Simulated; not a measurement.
# Rb3Pt9, PBE: a self-consistent calculation at fixed positions

Program: an electronic-structure code (development build), plane waves with its own PAW datasets. The cell is a known structure type with other elements put in, then strained and with its atoms displaced. It was generated, and needn't be a real material.

## Input

Lengths are in Å, energies in eV and positions fractional. Keys for the starting density, mixing and convergence are left out.

```yaml
crystal:
  lattice:
    - [3.032005, 5.137118, -0.243177]
    - [-2.763476, 4.982083, -0.031533]
    - [-0.427756, -3.626541, 9.508041]
  atoms:
    - { symbol: Rb, position: [0.116219, 0.174638, 0.437556] }
    - { symbol: Rb, position: [0.865299, 0.839782, 0.576582] }
    - { symbol: Pt, position: [0.594689, 0.034192, 0.262838] }
    - { symbol: Pt, position: [0.551311, 0.579369, 0.242771] }
    - { symbol: Pt, position: [0.074815, 0.569047, 0.244482] }
    - { symbol: Pt, position: [0.389016, 0.964447, 0.740104] }
    - { symbol: Pt, position: [0.919202, 0.435817, 0.747248] }
    - { symbol: Pt, position: [0.432053, 0.4036, 0.759632] }
    - { symbol: Pt, position: [0.343261, 0.33911, 0.003256] }
    - { symbol: Pt, position: [0.666823, 0.700939, 0.00632] }
    - { symbol: Rb, position: [0.991526, 0.973322, 0.004204] }
    - { symbol: Pt, position: [0.493514, 0.488149, 0.499573] }
kpoints:
  mp_grid: { grid: [4, 4, 2], shift: [0.0, 0.0, 0.0] }
magnetization:
  spin_polarized: false
scf:
  occupations: { method: fermi_dirac, width: 0.0871 }
  lower_state_search: "off"
hamiltonian:
  pseudopotentials: { kind: paw }
  xc: pbe
basis:
  ecutwfc: 420
```

## Result

- Free energy: -122506.5129 eV per cell, -10208.8761 eV per atom (its zero depends on the PAW datasets)
- Energy extrapolated to zero smearing: -122506.3451 eV per cell
- Valence electrons: 189
- k-points at the start of the run: 20
- Spin: not polarised

Electrons near each atom are the smooth valence density's integral over a sphere (radii in Å: Rb 1.40, Pt 1.40). The spheres may overlap, only waves up to 11 Å⁻¹ are summed, and the values aren't ionic charges.

| Atom | Electrons |
|---|---|
| Rb 1 | 7.54 |
| Rb 2 | 7.55 |
| Pt 3 | 16.77 |
| Pt 4 | 16.77 |
| Pt 5 | 16.76 |
| Pt 6 | 16.79 |
| Pt 7 | 16.75 |
| Pt 8 | 16.76 |
| Pt 9 | 16.73 |
| Pt 10 | 16.70 |
| Rb 11 | 7.52 |
| Pt 12 | 16.74 |

Long-wave Fourier components of the smooth valence density, as its integral over the cell times exp(-iG·r), in electrons:

| h k l | d, Å | Re | Im |
|---|---|---|---|
| 0 0 1 | 9.389 | 10.1 | -0.61 |
| 1 1 -1 | 5.015 | -36.1 | 4.42 |
| 1 0 0 | 4.968 | -39.6 | -1.38 |
| 1 0 -1 | 4.962 | -13.1 | -1.15 |
| 0 1 0 | 4.866 | -37.3 | 0.42 |
| 0 0 2 | 4.694 | -28.5 | -3.27 |
| 1 1 0 | 4.678 | -17.8 | 6.23 |
| 0 1 -1 | 4.587 | -16.8 | 2.98 |
| 1 1 -2 | 4.207 | 17.3 | 2.45 |
| 0 1 1 | 4.095 | 14.9 | 5.16 |
| 1 0 1 | 3.981 | 8.29 | 2.01 |
| 1 0 -2 | 3.971 | 0.25 | 3.55 |
| 1 1 1 | 3.668 | -2.32 | 1.79 |
| 0 1 -2 | 3.639 | -4.63 | 0.08 |

This state isn't known to be the ground state.
